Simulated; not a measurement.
# O4I2Bi2Ru2, r2SCAN: a self-consistent calculation at fixed positions

Program: an electronic-structure code (development build), plane waves with its own PAW datasets. The cell is a known structure type with other elements put in, at an estimated volume. It was generated, and needn't be a real material.

## Input

Lengths are in Å, energies in eV and positions fractional. Keys for the starting density, mixing and convergence are left out.

```yaml
crystal:
  lattice:
    - [5.692751, 0.0, 0.0]
    - [2.846375, -6.598065, 0.0]
    - [0.0, 0.0, -5.478186]
  atoms:
    - { symbol: O, position: [0.251, 0.0, 0.0] }
    - { symbol: O, position: [0.749, 0.0, 0.5] }
    - { symbol: O, position: [0.749, 0.0, 0.0] }
    - { symbol: O, position: [0.251, 0.0, 0.5] }
    - { symbol: I, position: [0.748, 0.504, 0.75] }
    - { symbol: I, position: [0.252, 0.496, 0.25] }
    - { symbol: Bi, position: [0.0689, 0.8622, 0.75] }
    - { symbol: Bi, position: [0.9311, 0.1378, 0.25] }
    - { symbol: Ru, position: [0.3971, 0.2058, 0.75] }
    - { symbol: Ru, position: [0.6029, 0.7942, 0.25] }
kpoints:
  mp_grid: { grid: [4, 3, 4], shift: [0.5, 0.5, 0.0] }
magnetization:
  spin_polarized: false
scf:
  occupations: { method: fermi_dirac }
  lower_state_search: "off"
hamiltonian:
  pseudopotentials: { kind: paw }
  xc: r2scan
basis:
  ecutwfc: 500
```

## Result

- Free energy: -53924.2803 eV per cell, -5392.4280 eV per atom (its zero depends on the PAW datasets)
- Energy extrapolated to zero smearing: -53924.0988 eV per cell
- Valence electrons: 120
- k-points at the start of the run: 18
- Spin: not polarised

Electrons near each atom are the smooth valence density's integral over a sphere (radii in Å: O 0.95, I 1.40, Bi 1.40, Ru 1.40). The spheres may overlap, only waves up to 11 Å⁻¹ are summed, and the values aren't ionic charges.

| Atom | Electrons |
|---|---|
| O 1 | 5.65 |
| O 2 | 5.65 |
| O 3 | 5.65 |
| O 4 | 5.65 |
| I 5 | 15.04 |
| I 6 | 15.04 |
| Bi 7 | 12.87 |
| Bi 8 | 12.87 |
| Ru 9 | 14.45 |
| Ru 10 | 14.45 |

Long-wave Fourier components of the smooth valence density, as its integral over the cell times exp(-iG·r), in electrons:

| h k l | d, Å | Re | Im |
|---|---|---|---|
| 0 1 0 | 6.598 | 16.9 | 0.00 |
| 1 0 0 | 5.227 | -0.61 | 0.00 |
| 1 1 0 | 5.227 | -0.61 | 0.00 |
| 0 1 1 | 4.215 | 6.72 | 0.00 |
| 0 1 -1 | 4.215 | -6.72 | 0.00 |
| 1 0 1 | 3.782 | -2.15 | 0.00 |
| 1 0 -1 | 3.782 | 2.15 | 0.00 |
| 1 1 1 | 3.782 | 2.15 | 0.00 |
| 1 1 -1 | 3.782 | -2.15 | 0.00 |
| 1 -1 0 | 3.481 | 13.1 | 0.00 |
| 1 2 0 | 3.481 | 13.1 | 0.00 |
| 0 2 0 | 3.299 | 20.2 | 0.00 |
| 1 -1 1 | 2.938 | 52.2 | 0.00 |
| 1 -1 -1 | 2.938 | -52.2 | 0.00 |

This state isn't known to be the ground state.
